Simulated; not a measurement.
# GaPt, r2SCAN: a self-consistent calculation at fixed positions

Program: an electronic-structure code (development build), plane waves with its own PAW datasets. The cell is a known structure type with other elements put in, then strained and with its atoms displaced. It was generated, and needn't be a real material.

## Input

Lengths are in Å, energies in eV and positions fractional. Keys for the starting density, mixing and convergence are left out.

```yaml
crystal:
  lattice:
    - [3.046873, 0.01531, -0.013385]
    - [0.01531, 3.023021, -0.011585]
    - [-0.013385, -0.011585, 3.033567]
  atoms:
    - { symbol: Ga, position: [0.997313, 0.015005, 0.011915] }
    - { symbol: Pt, position: [0.478613, 0.54867, 0.461942] }
kpoints:
  mp_grid: { grid: [6, 6, 6], shift: [0.0, 0.5, 0.5] }
magnetization:
  spin_polarized: false
scf:
  occupations: { method: methfessel_paxton, width: 0.1423 }
  lower_state_search: "off"
hamiltonian:
  pseudopotentials: { kind: paw }
  xc: r2scan
basis:
  ecutwfc: 500
```

## Result

- Free energy: -16327.8687 eV per cell, -8163.9344 eV per atom (its zero depends on the PAW datasets)
- Energy extrapolated to zero smearing: -16327.8680 eV per cell
- Valence electrons: 31
- k-points at the start of the run: 108
- Spin: not polarised

Electrons near each atom are the smooth valence density's integral over a sphere (radii in Å: Ga 1.40, Pt 1.40). The spheres may overlap, only waves up to 11 Å⁻¹ are summed, and the values aren't ionic charges.

| Atom | Electrons |
|---|---|
| Ga 1 | 12.42 |
| Pt 2 | 17.32 |

Long-wave Fourier components of the smooth valence density, as its integral over the cell times exp(-iG·r), in electrons:

| h k l | d, Å | Re | Im |
|---|---|---|---|
| 1 0 0 | 3.047 | -1.83 | -1.35 |
| 0 0 1 | 3.033 | -1.61 | -3.33 |
| 0 1 0 | 3.023 | -1.42 | 2.48 |
| 1 0 -1 | 2.159 | 14.5 | -0.09 |
| 1 1 0 | 2.157 | 14.4 | -1.80 |
| 0 1 -1 | 2.149 | 13.5 | -3.87 |
| 1 0 1 | 2.140 | 13.9 | 2.18 |
| 1 -1 0 | 2.135 | 13.7 | 3.84 |
| 0 1 1 | 2.133 | 14.3 | -1.70 |
| 1 1 -1 | 1.767 | 1.70 | 1.99 |
| 1 1 1 | 1.748 | 1.27 | -1.28 |
| 1 -1 -1 | 1.747 | 1.33 | 0.17 |
| 1 -1 1 | 1.745 | 2.42 | -2.84 |
| 2 0 0 | 1.523 | 8.84 | 1.11 |

This state isn't known to be the ground state.
